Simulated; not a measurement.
# Sb2S7BiCs, r2SCAN: a self-consistent calculation at fixed positions

Program: an electronic-structure code (development build), plane waves with its own PAW datasets. The cell is a known structure type with other elements put in, then strained and with its atoms displaced. It was generated, and needn't be a real material.

## Input

Lengths are in Å, energies in eV and positions fractional. Keys for the starting density, mixing and convergence are left out.

```yaml
crystal:
  lattice:
    - [4.497202, 4.888932, 0.219205]
    - [4.537578, -4.925419, -0.221857]
    - [1.006499, -0.312711, -6.934178]
  atoms:
    - { symbol: Sb, position: [0.939817, 0.684703, 0.591165] }
    - { symbol: Sb, position: [0.36953, 0.064056, 0.412175] }
    - { symbol: S, position: [0.698367, 0.631664, 0.773213] }
    - { symbol: S, position: [0.348621, 0.315509, 0.227741] }
    - { symbol: S, position: [0.857963, 0.549123, 0.335813] }
    - { symbol: S, position: [0.468627, 0.186387, 0.644066] }
    - { symbol: S, position: [0.194083, 0.561583, 0.7248] }
    - { symbol: S, position: [0.433843, 0.800532, 0.292213] }
    - { symbol: S, position: [0.991313, 0.983928, 0.503837] }
    - { symbol: Bi, position: [0.49063, 0.48612, 0.518205] }
    - { symbol: Cs, position: [0.913315, 0.117754, 0.009982] }
kpoints:
  mp_grid: { grid: [3, 3, 3], shift: [0.5, 0.5, 0.0] }
magnetization:
  spin_polarized: false
scf:
  occupations: { method: fermi_dirac }
  lower_state_search: "off"
hamiltonian:
  pseudopotentials: { kind: paw }
  xc: r2scan
basis:
  ecutwfc: 500
```

## Result

- Free energy: -37427.8995 eV per cell, -3402.5363 eV per atom (its zero depends on the PAW datasets)
- Energy extrapolated to zero smearing: -37427.8989 eV per cell
- Valence electrons: 96
- k-points at the start of the run: 14
- Spin: not polarised

Electrons near each atom are the smooth valence density's integral over a sphere (radii in Å: Sb 1.40, S 1.32, Bi 1.40, Cs 1.40). The spheres may overlap, only waves up to 11 Å⁻¹ are summed, and the values aren't ionic charges.

| Atom | Electrons |
|---|---|
| Sb 1 | 14.50 |
| Sb 2 | 14.20 |
| S 3 | 5.84 |
| S 4 | 5.84 |
| S 5 | 5.52 |
| S 6 | 6.21 |
| S 7 | 5.67 |
| S 8 | 5.61 |
| S 9 | 5.81 |
| Bi 10 | 13.40 |
| Cs 11 | 6.67 |

Long-wave Fourier components of the smooth valence density, as its integral over the cell times exp(-iG·r), in electrons:

| h k l | d, Å | Re | Im |
|---|---|---|---|
| 0 0 1 | 6.913 | -39.8 | 1.05 |
| 1 0 0 | 6.616 | -7.72 | -4.79 |
| 0 1 0 | 6.585 | -7.40 | 4.45 |
| 0 1 1 | 5.220 | -2.41 | -19.9 |
| 1 0 1 | 4.894 | 2.43 | 16.3 |
| 1 -1 0 | 4.892 | 12.8 | -22.5 |
| 1 0 -1 | 4.673 | 18.5 | -2.47 |
| 1 1 0 | 4.470 | -8.11 | 5.60 |
| 0 1 -1 | 4.416 | 14.4 | 3.19 |
| 1 -1 -1 | 4.173 | -7.36 | 22.6 |
| 1 1 1 | 4.027 | -3.94 | -3.12 |
| 1 -1 1 | 3.835 | -4.51 | 27.2 |
| 1 1 -1 | 3.530 | 17.6 | -8.17 |
| 0 0 2 | 3.457 | 9.69 | -2.44 |

This state isn't known to be the ground state.
